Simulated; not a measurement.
# Pd2F10Sr2, r2SCAN: a self-consistent calculation at fixed positions

Program: an electronic-structure code (development build), plane waves with its own PAW datasets. The cell is a known structure type with other elements put in, at an estimated volume. It was generated, and needn't be a real material.

## Input

Lengths are in Å, energies in eV and positions fractional. Keys for the starting density, mixing and convergence are left out.

```yaml
crystal:
  lattice:
    - [4.571687, 3.285726, 0.0]
    - [4.571687, -3.285726, 0.0]
    - [3.334981, 0.0, -6.883413]
  atoms:
    - { symbol: Pd, position: [0.0, 0.0, 0.0] }
    - { symbol: Pd, position: [0.0, 0.0, 0.5] }
    - { symbol: F, position: [0.7497, 0.7957, 0.1174] }
    - { symbol: F, position: [0.2043, 0.2503, 0.3826] }
    - { symbol: F, position: [0.2503, 0.2043, 0.8826] }
    - { symbol: F, position: [0.7957, 0.7497, 0.6174] }
    - { symbol: Sr, position: [0.5426, 0.4574, 0.75] }
    - { symbol: Sr, position: [0.4574, 0.5426, 0.25] }
    - { symbol: F, position: [0.7163, 0.3031, 0.0291] }
    - { symbol: F, position: [0.6969, 0.2837, 0.4709] }
    - { symbol: F, position: [0.2837, 0.6969, 0.9709] }
    - { symbol: F, position: [0.3031, 0.7163, 0.5291] }
    - { symbol: F, position: [0.9279, 0.0721, 0.75] }
    - { symbol: F, position: [0.0721, 0.9279, 0.25] }
kpoints:
  mp_grid: { grid: [4, 4, 3], shift: [0.5, 0.5, 0.0] }
magnetization:
  spin_polarized: false
scf:
  occupations: { method: fermi_dirac }
  lower_state_search: "off"
hamiltonian:
  pseudopotentials: { kind: paw }
  xc: r2scan
basis:
  ecutwfc: 500
```

## Result

- Free energy: -29185.9887 eV per cell, -2084.7135 eV per atom (its zero depends on the PAW datasets)
- Energy extrapolated to zero smearing: -29185.9708 eV per cell
- Valence electrons: 126
- k-points at the start of the run: 16
- Spin: not polarised

Electrons near each atom are the smooth valence density's integral over a sphere (radii in Å: Pd 1.40, F 0.96, Sr 1.40). The spheres may overlap, only waves up to 11 Å⁻¹ are summed, and the values aren't ionic charges.

| Atom | Electrons |
|---|---|
| Pd 1 | 18.12 |
| Pd 2 | 18.12 |
| F 3 | 6.79 |
| F 4 | 6.79 |
| F 5 | 6.79 |
| F 6 | 6.79 |
| Sr 7 | 8.19 |
| Sr 8 | 8.19 |
| F 9 | 6.78 |
| F 10 | 6.78 |
| F 11 | 6.78 |
| F 12 | 6.78 |
| F 13 | 6.80 |
| F 14 | 6.80 |

Long-wave Fourier components of the smooth valence density, as its integral over the cell times exp(-iG·r), in electrons:

| h k l | d, Å | Re | Im |
|---|---|---|---|
| 0 1 0 | 5.135 | 24.4 | 0.00 |
| 1 0 0 | 5.135 | 24.4 | 0.00 |
| 0 1 1 | 4.787 | 5.65 | 0.00 |
| 1 0 1 | 4.787 | -5.65 | 0.00 |
| 1 1 0 | 4.114 | 53.2 | 0.00 |
| 0 1 -1 | 3.666 | -2.62 | 0.00 |
| 1 0 -1 | 3.666 | 2.62 | 0.00 |
| 1 1 2 | 3.494 | 27.8 | 0.00 |
| 0 0 2 | 3.442 | 26.6 | 0.00 |
| 0 1 2 | 3.305 | 41.2 | 0.00 |
| 1 0 2 | 3.305 | 41.2 | 0.00 |
| 1 -1 0 | 3.286 | 42.7 | 0.00 |
| 1 -1 1 | 2.965 | -1.75 | 0.00 |
| 1 -1 -1 | 2.965 | 1.75 | 0.00 |

This state isn't known to be the ground state.
